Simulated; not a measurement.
# SnZr2F12, a composed functional: a self-consistent calculation at fixed positions

Program: an electronic-structure code (development build), plane waves with its own PAW datasets. The cell is a crystal's, with a point defect. It was generated, and needn't be a real material.

## Input

Lengths are in Å, energies in eV and positions fractional. Keys for the starting density, mixing and convergence are left out.

```yaml
crystal:
  lattice:
    - [6.559101, 0.054302, -0.037213]
    - [0.043119, 5.094132, 0.082012]
    - [-2.883853, 0.076024, 6.352571]
  atoms:
    - { symbol: Sn, position: [0.758765, 0.025093, 0.231513] }
    - { symbol: Zr, position: [0.75341, 0.496238, 0.737589] }
    - { symbol: Zr, position: [0.257816, 0.501387, 0.242299] }
    - { symbol: F, position: [0.68204, 0.201664, 0.909696] }
    - { symbol: F, position: [0.803138, 0.206281, 0.589012] }
    - { symbol: F, position: [0.317886, 0.800536, 0.08963] }
    - { symbol: F, position: [0.184032, 0.807587, 0.40936] }
    - { symbol: F, position: [0.919889, 0.706714, 0.015747] }
    - { symbol: F, position: [0.573464, 0.664206, 0.449466] }
    - { symbol: F, position: [0.103944, 0.305267, 0.98289] }
    - { symbol: F, position: [0.430861, 0.286289, 0.557431] }
    - { symbol: F, position: [0.48969, 0.679606, 0.804462] }
    - { symbol: F, position: [0.010112, 0.665529, 0.694437] }
    - { symbol: F, position: [0.494524, 0.31974, 0.197365] }
    - { symbol: F, position: [0.034307, 0.301918, 0.324515] }
kpoints:
  mp_grid: { grid: [3, 4, 3], shift: [0.5, 0.5, 0.0] }
magnetization:
  spin_polarized: false
scf:
  occupations: { method: fermi_dirac }
  lower_state_search: "off"
hamiltonian:
  pseudopotentials: { kind: paw }
  xc: { exchange: r2scan, correlation: pbesol }
total_charge: -1
basis:
  ecutwfc: 500
```

## Result

- Free energy: -24196.1350 eV per cell, -1613.0757 eV per atom (its zero depends on the PAW datasets)
- Energy extrapolated to zero smearing: -24196.0479 eV per cell
- Valence electrons: 123
- k-points at the start of the run: 18
- Spin: not polarised

Electrons near each atom are the smooth valence density's integral over a sphere (radii in Å: Sn 1.40, Zr 1.40, F 0.96). The spheres may overlap, only waves up to 11 Å⁻¹ are summed, and the values aren't ionic charges.

| Atom | Electrons |
|---|---|
| Sn 1 | 11.75 |
| Zr 2 | 10.37 |
| Zr 3 | 10.49 |
| F 4 | 6.77 |
| F 5 | 6.81 |
| F 6 | 6.76 |
| F 7 | 6.70 |
| F 8 | 6.78 |
| F 9 | 6.84 |
| F 10 | 6.82 |
| F 11 | 6.76 |
| F 12 | 6.67 |
| F 13 | 6.74 |
| F 14 | 6.83 |
| F 15 | 6.78 |

Long-wave Fourier components of the smooth valence density, as its integral over the cell times exp(-iG·r), in electrons:

| h k l | d, Å | Re | Im |
|---|---|---|---|
| 0 0 1 | 6.334 | 0.82 | -10.8 |
| 1 0 0 | 5.955 | -1.29 | 8.21 |
| 1 0 -1 | 5.688 | 22.1 | -0.41 |
| 0 1 0 | 5.092 | -18.3 | -3.02 |
| 0 1 1 | 4.032 | -2.36 | -8.95 |
| 1 1 0 | 3.926 | 13.0 | 10.7 |
| 0 1 -1 | 3.908 | 6.40 | 12.1 |
| 1 -1 0 | 3.817 | -9.41 | 8.02 |
| 1 -1 -1 | 3.796 | -25.7 | 6.37 |
| 1 1 -1 | 3.791 | -23.5 | 5.94 |
| 1 0 1 | 3.643 | -11.0 | -0.54 |
| 1 0 -2 | 3.461 | 0.48 | -8.73 |
| 2 0 -1 | 3.274 | -0.90 | -6.97 |
| 0 0 2 | 3.167 | -7.16 | -2.72 |

This state isn't known to be the ground state.
